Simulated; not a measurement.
# La2Se4V2O2, r2SCAN: a self-consistent calculation at fixed positions

Program: an electronic-structure code (development build), plane waves with its own PAW datasets. The cell is strained, with displaced atoms. It was generated, and needn't be a real material.

## Input

Lengths are in Å, energies in eV and positions fractional. Keys for the starting density, mixing and convergence are left out.

```yaml
crystal:
  lattice:
    - [0.098085, 3.75203, 0.00717]
    - [5.673471, -1.728195, 0.022867]
    - [-0.01052, -0.014854, -8.184468]
  atoms:
    - { symbol: La, position: [0.192782, 0.438304, 0.801966] }
    - { symbol: La, position: [0.736322, 0.530079, 0.196151] }
    - { symbol: Se, position: [0.920339, 0.916084, 0.79891] }
    - { symbol: Se, position: [0.065622, 0.104144, 0.193164] }
    - { symbol: Se, position: [0.599112, 0.289559, 0.533438] }
    - { symbol: Se, position: [0.367219, 0.713571, 0.44441] }
    - { symbol: V, position: [0.497763, 0.997915, 0.014069] }
    - { symbol: V, position: [0.0033, 0.972505, 0.504761] }
    - { symbol: O, position: [0.638669, 0.300154, 0.916392] }
    - { symbol: O, position: [0.313787, 0.689175, 0.036825] }
kpoints:
  mp_grid: { grid: [5, 3, 3], shift: [0.0, 0.0, 0.0] }
magnetization:
  spin_polarized: false
scf:
  occupations: { method: cold, width: 0.0767 }
  lower_state_search: "off"
hamiltonian:
  pseudopotentials: { kind: paw }
  xc: r2scan
basis:
  ecutwfc: 500
```

## Result

- Free energy: -41426.6786 eV per cell, -4142.6679 eV per atom (its zero depends on the PAW datasets)
- Energy extrapolated to zero smearing: -41426.6783 eV per cell
- Valence electrons: 124
- k-points at the start of the run: 23
- Spin: not polarised

Electrons near each atom are the smooth valence density's integral over a sphere (radii in Å: La 1.40, Se 1.40, V 1.40, O 0.95). The spheres may overlap, only waves up to 11 Å⁻¹ are summed, and the values aren't ionic charges.

| Atom | Electrons |
|---|---|
| La 1 | 8.38 |
| La 2 | 8.26 |
| Se 3 | 15.31 |
| Se 4 | 15.34 |
| Se 5 | 15.24 |
| Se 6 | 15.33 |
| V 7 | 13.02 |
| V 8 | 12.23 |
| O 9 | 5.83 |
| O 10 | 5.82 |

Long-wave Fourier components of the smooth valence density, as its integral over the cell times exp(-iG·r), in electrons:

| h k l | d, Å | Re | Im |
|---|---|---|---|
| 0 0 1 | 8.184 | -2.47 | -0.81 |
| 0 1 0 | 5.717 | 20.2 | -1.06 |
| 0 1 -1 | 4.699 | 5.40 | -2.82 |
| 0 1 1 | 4.674 | 6.28 | -1.21 |
| 0 0 2 | 4.092 | 18.6 | 1.82 |
| 1 0 0 | 3.618 | 0.06 | -1.73 |
| 1 -1 0 | 3.508 | 7.74 | -1.09 |
| 0 1 -2 | 3.337 | 14.8 | 6.21 |
| 0 1 2 | 3.318 | -9.99 | -0.14 |
| 1 0 -1 | 3.315 | 9.95 | -1.75 |
| 1 0 1 | 3.303 | -6.74 | 2.93 |
| 1 -1 -1 | 3.226 | -7.39 | 2.54 |
| 1 -1 1 | 3.223 | -1.83 | 5.33 |
| 0 2 0 | 2.858 | 4.10 | 3.07 |

This state isn't known to be the ground state.
